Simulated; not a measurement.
# F3KMn, r2SCAN: a self-consistent calculation at fixed positions

Program: an electronic-structure code (development build), plane waves with its own PAW datasets. The cell is strained, with displaced atoms. It was generated, and needn't be a real material.

## Input

Lengths are in Å, energies in eV and positions fractional. Keys for the starting density, mixing and convergence are left out.

```yaml
crystal:
  lattice:
    - [4.054206, 0.00518, -0.003979]
    - [0.00518, 4.036244, -0.007024]
    - [-0.003979, -0.007024, 4.050648]
  atoms:
    - { symbol: F, position: [0.478773, 0.985471, 0.999988] }
    - { symbol: F, position: [0.010612, 0.484919, 0.98835] }
    - { symbol: F, position: [0.033084, 0.000267, 0.48564] }
    - { symbol: K, position: [0.51369, 0.496752, 0.511176] }
    - { symbol: Mn, position: [0.990785, 0.978702, 0.002886] }
kpoints:
  mp_grid: { grid: [5, 5, 5], shift: [0.5, 0.0, 0.0] }
magnetization:
  spin_polarized: false
scf:
  occupations: { method: fermi_dirac }
  lower_state_search: "off"
hamiltonian:
  pseudopotentials: { kind: paw }
  xc: r2scan
basis:
  ecutwfc: 500
```

## Result

- Free energy: -7878.5902 eV per cell, -1575.7180 eV per atom (its zero depends on the PAW datasets)
- Energy extrapolated to zero smearing: -7878.4989 eV per cell
- Valence electrons: 45
- k-points at the start of the run: 63
- Spin: not polarised

Electrons near each atom are the smooth valence density's integral over a sphere (radii in Å: F 0.96, K 1.40, Mn 1.40). The spheres may overlap, only waves up to 11 Å⁻¹ are summed, and the values aren't ionic charges.

| Atom | Electrons |
|---|---|
| F 1 | 6.75 |
| F 2 | 6.75 |
| F 3 | 6.75 |
| K 4 | 7.83 |
| Mn 5 | 14.72 |

Long-wave Fourier components of the smooth valence density, as its integral over the cell times exp(-iG·r), in electrons:

| h k l | d, Å | Re | Im |
|---|---|---|---|
| 1 0 0 | 4.054 | 11.7 | -1.29 |
| 0 0 1 | 4.051 | 11.8 | 0.12 |
| 0 1 0 | 4.036 | 11.7 | 1.43 |
| 1 0 -1 | 2.868 | 9.74 | 0.82 |
| 0 1 -1 | 2.864 | 9.39 | 2.85 |
| 1 1 0 | 2.864 | 9.35 | -0.86 |
| 1 0 1 | 2.863 | 9.54 | -0.40 |
| 1 -1 0 | 2.857 | 9.41 | -1.74 |
| 0 1 1 | 2.854 | 9.50 | 0.04 |
| 1 1 -1 | 2.343 | -8.89 | 2.38 |
| 1 -1 1 | 2.336 | -8.92 | 0.58 |
| 1 1 1 | 2.334 | -8.91 | 1.08 |
| 1 -1 -1 | 2.333 | -8.66 | 1.88 |
| 2 0 0 | 2.027 | 22.2 | -0.71 |

This state isn't known to be the ground state.
